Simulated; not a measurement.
# O4Na2Cu2, r2SCAN: a self-consistent calculation at fixed positions

Program: an electronic-structure code (development build), plane waves with its own PAW datasets. The cell matches entry 1527508 of the Crystallography Open Database, at 0.981 times its volume per atom.

## Input

Lengths are in Å, energies in eV and positions fractional. Keys for the starting density, mixing and convergence are left out.

```yaml
crystal:
  lattice:
    - [1.36352303, -0.03334995, 3.15602551]
    - [-4.09533762, 5.21173129, 0.0]
    - [4.09645028, 0.03334995, -3.15602551]
  atoms:
    - { symbol: O, position: [0.3625, 0.23, 0.4425] }
    - { symbol: O, position: [0.8625, 0.23, 0.9425] }
    - { symbol: O, position: [0.1375, 0.77, 0.0575] }
    - { symbol: O, position: [0.6375, 0.77, 0.5575] }
    - { symbol: Na, position: [0.0, 0.5, 0.5] }
    - { symbol: Na, position: [0.5, 0.5, 0.0] }
    - { symbol: Cu, position: [0.0, 0.0, 0.0] }
    - { symbol: Cu, position: [0.5, 0.0, 0.5] }
kpoints:
  mp_grid: { grid: [6, 4, 5], shift: [0.0, 0.0, 0.0] }
magnetization:
  spin_polarized: false
scf:
  occupations: { method: tetrahedron }
hamiltonian:
  pseudopotentials: { kind: paw }
  xc: r2scan
basis:
  ecutwfc: 500
```

## Result

- Free energy: -18512.8641 eV per cell, -2314.1080 eV per atom (its zero depends on the PAW datasets)
- Valence electrons: 80
- k-points at the start of the run: 62
- Spin: not polarised

Electrons near each atom are the smooth valence density's integral over a sphere (radii in Å: O 0.95, Na 1.40, Cu 1.40). The spheres may overlap, only waves up to 11 Å⁻¹ are summed, and the values aren't ionic charges.

| Atom | Electrons |
|---|---|
| O 1 | 5.68 |
| O 2 | 5.68 |
| O 3 | 5.68 |
| O 4 | 5.68 |
| Na 5 | 8.47 |
| Na 6 | 8.47 |
| Cu 7 | 19.80 |
| Cu 8 | 19.80 |

Long-wave Fourier components of the smooth valence density, as the integral over the cell of the density times exp(-iG·r), in electrons:

| h k l | d, Å | Re | Im |
|---|---|---|---|
| 0 1 0 | 5.211 | 21.0 | 0.00 |
| 1 0 -1 | 3.156 | 31.9 | 0.00 |
| 1 -1 -1 | 2.712 | 34.0 | 0.00 |
| 1 1 -1 | 2.687 | 49.5 | 0.00 |
| 0 2 0 | 2.606 | 23.6 | 0.00 |
| 0 1 -2 | 2.439 | 5.20 | 0.00 |
| 1 -2 1 | 2.438 | 5.20 | 0.00 |
| 0 2 -2 | 2.434 | 24.4 | 0.00 |
| 1 -1 1 | 2.433 | 24.4 | 0.00 |
| 0 0 2 | 2.037 | 43.4 | 0.00 |
| 1 -3 1 | 2.036 | 43.4 | 0.00 |
| 0 3 -2 | 2.029 | 16.4 | 0.00 |
| 1 0 1 | 2.028 | 16.4 | 0.00 |
| 1 -2 -1 | 2.020 | 0.38 | 0.00 |

This state isn't known to be the ground state.
